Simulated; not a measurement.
# Cu3NbS4, r2SCAN: a self-consistent calculation at fixed positions

Program: an electronic-structure code (development build), plane waves with its own PAW datasets. The cell is strained, with displaced atoms. It was generated, and needn't be a real material.

## Input

Lengths are in Å, energies in eV and positions fractional. Keys for the starting density, mixing and convergence are left out.

```yaml
crystal:
  lattice:
    - [5.560208, -0.010405, -0.000277]
    - [-0.010405, 5.57959, -0.025956]
    - [-0.000277, -0.025956, 5.557501]
  atoms:
    - { symbol: Cu, position: [0.503019, 0.991996, 0.986415] }
    - { symbol: Cu, position: [0.970847, 0.512166, 0.96431] }
    - { symbol: Cu, position: [0.00773, 0.026346, 0.497559] }
    - { symbol: Nb, position: [0.003063, 0.98771, 0.012963] }
    - { symbol: S, position: [0.249267, 0.262747, 0.225027] }
    - { symbol: S, position: [0.239686, 0.784874, 0.770216] }
    - { symbol: S, position: [0.755528, 0.737165, 0.267354] }
    - { symbol: S, position: [0.72015, 0.244656, 0.747653] }
kpoints:
  mp_grid: { grid: [3, 3, 3], shift: [0.5, 0.5, 0.5] }
magnetization:
  spin_polarized: false
scf:
  occupations: { method: cold, width: 0.0198 }
  lower_state_search: "off"
hamiltonian:
  pseudopotentials: { kind: paw }
  xc: r2scan
basis:
  ecutwfc: 500
```

## Result

- Free energy: -28085.3309 eV per cell, -3510.6664 eV per atom (its zero depends on the PAW datasets)
- Energy extrapolated to zero smearing: -28085.3309 eV per cell
- Valence electrons: 94
- k-points at the start of the run: 14
- Spin: not polarised

Electrons near each atom are the smooth valence density's integral over a sphere (radii in Å: Cu 1.40, Nb 1.40, S 1.32). The spheres may overlap, only waves up to 11 Å⁻¹ are summed, and the values aren't ionic charges.

| Atom | Electrons |
|---|---|
| Cu 1 | 18.75 |
| Cu 2 | 18.58 |
| Cu 3 | 18.54 |
| Nb 4 | 11.58 |
| S 5 | 5.37 |
| S 6 | 5.61 |
| S 7 | 5.33 |
| S 8 | 5.33 |

Long-wave Fourier components of the smooth valence density, as the integral over the cell of the density times exp(-iG·r), in electrons:

| h k l | d, Å | Re | Im |
|---|---|---|---|
| 0 1 0 | 5.579 | 27.9 | 0.00 |
| 1 0 0 | 5.560 | 27.0 | 2.42 |
| 0 0 1 | 5.557 | 27.9 | 4.24 |
| 0 1 -1 | 3.956 | -6.67 | 6.49 |
| 1 -1 0 | 3.946 | -6.89 | -3.74 |
| 1 1 0 | 3.931 | -7.91 | -4.77 |
| 1 0 -1 | 3.931 | -7.41 | 1.67 |
| 1 0 1 | 3.930 | -8.73 | 2.84 |
| 0 1 1 | 3.919 | -7.06 | 3.24 |
| 1 -1 1 | 3.227 | -35.0 | -22.0 |
| 1 1 -1 | 3.219 | -37.0 | -4.55 |
| 1 -1 -1 | 3.208 | -38.8 | 11.4 |
| 1 1 1 | 3.199 | -36.4 | 7.52 |
| 0 2 0 | 2.790 | 38.6 | -3.53 |

This state isn't known to be the ground state.
